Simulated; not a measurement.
# Cd2O2, PBE: a self-consistent calculation at fixed positions

Program: an electronic-structure code (development build), plane waves with its own PAW datasets. The cell is a known structure type with other elements put in, at an estimated volume. It was generated, and needn't be a real material.

## Input

Lengths are in Å, energies in eV and positions fractional. Keys for the starting density, mixing and convergence are left out.

```yaml
crystal:
  lattice:
    - [3.462988, 0.0, 0.0]
    - [-1.731494, 2.99904, 0.0]
    - [0.0, 0.0, 5.621901]
  atoms:
    - { symbol: Cd, position: [0.33333, 0.66667, 0.0] }
    - { symbol: Cd, position: [0.66666, 0.33333, 0.5] }
    - { symbol: O, position: [0.33333, 0.66667, 0.378] }
    - { symbol: O, position: [0.66666, 0.33333, 0.878] }
kpoints:
  mp_grid: { grid: [6, 6, 3], shift: [0.0, 0.0, 0.0] }
magnetization:
  spin_polarized: false
scf:
  occupations: { method: fermi_dirac }
  lower_state_search: "off"
hamiltonian:
  pseudopotentials: { kind: paw }
  xc: pbe
basis:
  ecutwfc: 420
```

## Result

- Free energy: -17642.3802 eV per cell, -4410.5950 eV per atom (its zero depends on the PAW datasets)
- Energy extrapolated to zero smearing: -17642.3767 eV per cell
- Valence electrons: 52
- k-points at the start of the run: 14
- Spin: not polarised

Electrons near each atom are the smooth valence density's integral over a sphere (radii in Å: Cd 1.40, O 0.95). The spheres may overlap, only waves up to 11 Å⁻¹ are summed, and the values aren't ionic charges.

| Atom | Electrons |
|---|---|
| Cd 1 | 19.03 |
| Cd 2 | 19.03 |
| O 3 | 5.69 |
| O 4 | 5.69 |

Long-wave Fourier components of the smooth valence density, as its integral over the cell times exp(-iG·r), in electrons:

| h k l | d, Å | Re | Im |
|---|---|---|---|
| 0 1 0 | 2.999 | -18.0 | 0.00 |
| 1 0 0 | 2.999 | -18.0 | 0.00 |
| 1 -1 0 | 2.999 | -18.0 | 0.00 |
| 0 0 2 | 2.811 | 26.1 | 8.65 |
| 1 0 1 | 2.646 | -4.94 | -16.2 |
| 1 0 -1 | 2.646 | 4.94 | -16.2 |
| 1 -1 1 | 2.646 | 4.94 | 16.2 |
| 1 -1 -1 | 2.646 | -4.94 | 16.2 |
| 0 1 1 | 2.646 | 4.94 | 16.2 |
| 0 1 -1 | 2.646 | -4.94 | 16.2 |
| 0 1 2 | 2.051 | -9.73 | -3.09 |
| 0 1 -2 | 2.051 | -9.73 | 3.09 |
| 1 0 2 | 2.051 | -9.73 | -3.09 |
| 1 0 -2 | 2.051 | -9.73 | 3.09 |

This state isn't known to be the ground state.
